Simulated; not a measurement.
# Fe2Cr, PBE: a self-consistent calculation at fixed positions

Program: an electronic-structure code (development build), plane waves with its own PAW datasets. The cell is a known structure type with other elements put in, at an estimated volume. It was generated, and needn't be a real material.

## Input

Lengths are in Å, energies in eV and positions fractional. Keys for the starting density, mixing and convergence are left out.

```yaml
crystal:
  lattice:
    - [2.60268766, 0.0, 0.0]
    - [-1.30134383, 2.25399364, 0.0]
    - [0.0, 0.0, 6.37512727]
  atoms:
    - { symbol: Fe, position: [0.0, 0.0, 0.0], spin: 3.4, spin_axis: [0.0, 0.0, 1.0] }
    - { symbol: Fe, position: [0.333333333, 0.666666667, 0.333333333], spin: 3.4, spin_axis: [0.86603, 0.0, -0.5] }
    - { symbol: Cr, position: [0.666666667, 0.333333333, 0.666666667], spin: 2.55, spin_axis: [-0.86603, 0.0, -0.5] }
kpoints:
  mp_grid: { grid: [8, 8, 3], shift: [0.0, 0.0, 0.0] }
magnetization:
  noncollinear: true
  spin_orbit: false
scf:
  occupations: { method: fermi_dirac }
hamiltonian:
  pseudopotentials: { kind: paw }
  xc: pbe
basis:
  ecutwfc: 420
```

## Result

The moments were held by a constraint that the input above leaves out: spin_locking {"lock_directions": true}.

- Free energy: -12337.9599 eV per cell, -4112.6533 eV per atom (its zero depends on the PAW datasets)
- Energy extrapolated to zero smearing: -12337.8788 eV per cell
- Valence electrons: 46
- k-points at the start of the run: 25
- Spin: spinor wavefunctions
- Total spin moment of the cell: about (1.2, 0.0, 0.7) μB

Electrons near each atom are the smooth valence density's integral over a sphere (radii in Å: Fe 1.40, Cr 1.40). The spheres may overlap, only waves up to 11 Å⁻¹ are summed, and the values aren't ionic charges. The spin moments are the program's own, under a smooth weight round each atom that overlaps its neighbours', so an atom can show some of a neighbour's spin and they needn't add up to the total.

| Atom | Electrons | Spin moment (x, y, z), μB |
|---|---|---|
| Fe 1 | 15.81 | 0.00, 0.00, 1.93 |
| Fe 2 | 15.81 | 1.67, 0.00, -0.96 |
| Cr 3 | 13.65 | -0.46, 0.00, -0.27 |

Long-wave Fourier components of the smooth valence density, as its integral over the cell times exp(-iG·r), in electrons:

| h k l | d, Å | Re | Im |
|---|---|---|---|
| 0 0 1 | 6.375 | 1.02 | -1.77 |
| 0 0 2 | 3.188 | 1.04 | 1.80 |
| 0 1 0 | 2.254 | 0.96 | 1.66 |
| 1 0 0 | 2.254 | 0.96 | -1.66 |
| 1 -1 0 | 2.254 | 0.96 | 1.66 |
| 0 1 1 | 2.125 | 24.6 | 0.00 |
| 0 1 -1 | 2.125 | 0.94 | -1.63 |
| 1 0 1 | 2.125 | 0.94 | 1.63 |
| 1 0 -1 | 2.125 | 24.6 | 0.00 |
| 1 -1 1 | 2.125 | 24.6 | 0.00 |
| 1 -1 -1 | 2.125 | 0.94 | -1.63 |
| 0 0 3 | 2.125 | 24.7 | 0.00 |
| 0 1 2 | 1.840 | 0.85 | -1.47 |
| 0 1 -2 | 1.840 | 21.2 | 0.00 |
